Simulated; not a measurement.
# H8F2N2O12Zn2V4, LDA: a self-consistent calculation at fixed positions

Program: an electronic-structure code (development build), plane waves with its own PAW datasets. The cell is a stack of two films. It was generated, and needn't be a real material.

## Input

Lengths are in Å, energies in eV and positions fractional. Keys for the starting density, mixing and convergence are left out.

```yaml
crystal:
  lattice:
    - [7.052128, -0.164044, -0.072607]
    - [0.704437, -7.51771, -0.096366]
    - [-0.068781, 0.081061, 6.775648]
  atoms:
    - { symbol: H, position: [0.114095, 0.999529, 0.065075] }
    - { symbol: H, position: [0.614634, 0.457252, 0.060843] }
    - { symbol: H, position: [0.117127, 0.689919, 0.281168] }
    - { symbol: H, position: [0.614705, 0.958042, 0.147559] }
    - { symbol: H, position: [0.112572, 0.505067, 0.14975] }
    - { symbol: H, position: [0.606257, 0.774141, 0.281963] }
    - { symbol: H, position: [0.911632, 0.559159, 0.273944] }
    - { symbol: H, position: [0.399726, 0.896248, 0.278061] }
    - { symbol: F, position: [0.68569, 0.562974, 0.275826] }
    - { symbol: F, position: [0.186051, 0.898476, 0.277278] }
    - { symbol: "N", position: [0.065252, 0.563824, 0.274177] }
    - { symbol: "N", position: [0.565144, 0.895604, 0.278312] }
    - { symbol: O, position: [0.018005, 0.846245, 0.571541] }
    - { symbol: O, position: [0.369759, 0.020204, 0.848803] }
    - { symbol: O, position: [0.766082, 0.34438, 0.470577] }
    - { symbol: O, position: [0.116542, 0.522354, 0.753616] }
    - { symbol: O, position: [0.374898, 0.467329, 0.419267] }
    - { symbol: O, position: [0.72883, 0.636394, 0.699565] }
    - { symbol: O, position: [0.396794, 0.721586, 0.614916] }
    - { symbol: O, position: [0.748151, 0.902226, 0.892379] }
    - { symbol: O, position: [0.62072, 0.002188, 0.547205] }
    - { symbol: O, position: [0.969554, 0.181637, 0.832759] }
    - { symbol: O, position: [0.188117, 0.199748, 0.503782] }
    - { symbol: O, position: [0.534258, 0.373308, 0.79515] }
    - { symbol: Zn, position: [0.885642, 0.091794, 0.518913] }
    - { symbol: Zn, position: [0.231561, 0.267566, 0.785469] }
    - { symbol: V, position: [0.189607, 0.715114, 0.461175] }
    - { symbol: V, position: [0.542683, 0.882584, 0.735429] }
    - { symbol: V, position: [0.587646, 0.482076, 0.574585] }
    - { symbol: V, position: [0.937476, 0.655388, 0.862943] }
kpoints:
  mp_grid: { grid: [3, 3, 3], shift: [0.5, 0.5, 0.5] }
magnetization:
  spin_polarized: false
scf:
  occupations: { method: fermi_dirac }
  lower_state_search: "off"
hamiltonian:
  pseudopotentials: { kind: paw }
  xc: lda
basis:
  ecutwfc: 420
```

## Result

- Free energy: -27042.7715 eV per cell, -901.4257 eV per atom (its zero depends on the PAW datasets)
- Energy extrapolated to zero smearing: -27042.4787 eV per cell
- Valence electrons: 180
- k-points at the start of the run: 14
- Spin: not polarised

Electrons near each atom are the smooth valence density's integral over a sphere (radii in Å: H 0.66, F 0.96, N 1.02, O 0.95, Zn 1.40, V 1.40). The spheres may overlap, only waves up to 11 Å⁻¹ are summed, and the values aren't ionic charges.

| Atom | Electrons |
|---|---|
| H 1 | 0.34 |
| H 2 | 0.31 |
| H 3 | 1.12 |
| H 4 | 0.79 |
| H 5 | 0.99 |
| H 6 | 1.15 |
| H 7 | 0.81 |
| H 8 | 0.74 |
| F 9 | 6.63 |
| F 10 | 6.69 |
| N 11 | 5.43 |
| N 12 | 5.26 |
| O 13 | 5.69 |
| O 14 | 5.63 |
| O 15 | 5.64 |
| O 16 | 5.64 |
| O 17 | 5.54 |
| O 18 | 5.74 |
| O 19 | 5.76 |
| O 20 | 5.57 |
| O 21 | 5.57 |
| O 22 | 5.30 |
| O 23 | 5.32 |
| O 24 | 5.49 |
| Zn 25 | 11.23 |
| Zn 26 | 11.46 |
| V 27 | 14.33 |
| V 28 | 14.33 |
| V 29 | 14.17 |
| V 30 | 12.87 |

Long-wave Fourier components of the smooth valence density, as its integral over the cell times exp(-iG·r), in electrons:

| h k l | d, Å | Re | Im |
|---|---|---|---|
| 0 1 0 | 7.498 | -5.42 | 21.5 |
| 1 0 0 | 7.005 | -1.46 | 0.95 |
| 0 0 1 | 6.773 | -46.1 | 41.0 |
| 1 1 0 | 5.444 | -3.21 | -3.04 |
| 0 1 -1 | 5.085 | -2.80 | -6.02 |
| 0 1 1 | 4.969 | 12.9 | -0.04 |
| 1 0 -1 | 4.913 | 11.2 | 7.51 |
| 1 -1 0 | 4.846 | 3.29 | 0.77 |
| 1 0 1 | 4.826 | 1.45 | -3.72 |
| 1 1 -1 | 4.309 | -35.3 | 24.4 |
| 1 1 1 | 4.181 | -39.1 | -20.4 |
| 1 -1 1 | 3.946 | -7.42 | 5.48 |
| 1 -1 -1 | 3.936 | 10.1 | -20.9 |
| 0 2 0 | 3.749 | 8.62 | 0.07 |

This state isn't known to be the ground state.
